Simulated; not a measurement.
# Cd2P2Se6, PBE: a self-consistent calculation at fixed positions

Program: an electronic-structure code (development build), plane waves with its own PAW datasets. The cell is a known structure type with other elements put in, at an estimated volume. It was generated, and needn't be a real material. It carries a charge of +1 e.

## Input

Lengths are in Å, energies in eV and positions fractional. Keys for the starting density, mixing and convergence are left out.

```yaml
crystal:
  lattice:
    - [3.247236, 5.624376, 0.0]
    - [-3.247236, 5.624376, 0.0]
    - [-3.247236, 1.874789, 6.778992]
  atoms:
    - { symbol: Cd, position: [0.3291, 0.3418, 0.9873] }
    - { symbol: Cd, position: [0.67128, 0.65744, 0.01394] }
    - { symbol: P, position: [0.0567, 0.8866, 0.17] }
    - { symbol: P, position: [0.9424, 0.1152, 0.8271] }
    - { symbol: Se, position: [0.7651, 0.1362, 0.2603] }
    - { symbol: Se, position: [0.0987, 0.5048, 0.2603] }
    - { symbol: Se, position: [0.3965, 0.8384, 0.2603] }
    - { symbol: Se, position: [0.2303, 0.8648, 0.7413] }
    - { symbol: Se, position: [0.9049, 0.489, 0.7413] }
    - { symbol: Se, position: [0.6061, 0.1636, 0.7413] }
kpoints:
  mp_grid: { grid: [4, 4, 3], shift: [0.0, 0.0, 0.5] }
magnetization:
  spin_polarized: false
scf:
  occupations: { method: fermi_dirac }
  lower_state_search: "off"
hamiltonian:
  pseudopotentials: { kind: paw }
  xc: pbe
total_charge: 1
basis:
  ecutwfc: 420
```

## Result

- Free energy: -50844.9657 eV per cell, -5084.4966 eV per atom (its zero depends on the PAW datasets)
- Energy extrapolated to zero smearing: -50844.8816 eV per cell
- Valence electrons: 145
- k-points at the start of the run: 26
- Spin: not polarised

Electrons near each atom are the smooth valence density's integral over a sphere (radii in Å: Cd 1.40, P 1.39, Se 1.40). The spheres may overlap, only waves up to 11 Å⁻¹ are summed, and the values aren't ionic charges.

| Atom | Electrons |
|---|---|
| Cd 1 | 18.58 |
| Cd 2 | 18.56 |
| P 3 | 5.22 |
| P 4 | 5.36 |
| Se 5 | 15.04 |
| Se 6 | 15.05 |
| Se 7 | 15.05 |
| Se 8 | 15.08 |
| Se 9 | 15.08 |
| Se 10 | 15.08 |

Long-wave Fourier components of the smooth valence density, as the integral over the cell of the density times exp(-iG·r), in electrons:

| h k l | d, Å | Re | Im |
|---|---|---|---|
| 0 0 1 | 6.779 | 34.8 | -0.08 |
| 0 1 1 | 5.421 | -6.01 | 0.01 |
| 1 0 0 | 5.421 | -6.02 | 0.01 |
| 1 1 0 | 5.421 | -6.02 | -0.01 |
| 0 1 0 | 4.922 | -8.60 | -0.75 |
| 1 0 -1 | 4.922 | -8.60 | -0.76 |
| 1 1 1 | 4.922 | -8.60 | 0.76 |
| 1 1 -1 | 3.772 | -16.4 | -0.74 |
| 0 1 2 | 3.772 | -16.4 | 0.74 |
| 1 0 1 | 3.772 | -16.4 | 0.74 |
| 0 0 2 | 3.389 | -43.0 | 0.43 |
| 0 1 -1 | 3.296 | -22.1 | -0.05 |
| 1 0 -2 | 3.296 | -22.1 | -0.06 |
| 1 1 2 | 3.296 | -22.1 | 0.06 |

This state isn't known to be the ground state.
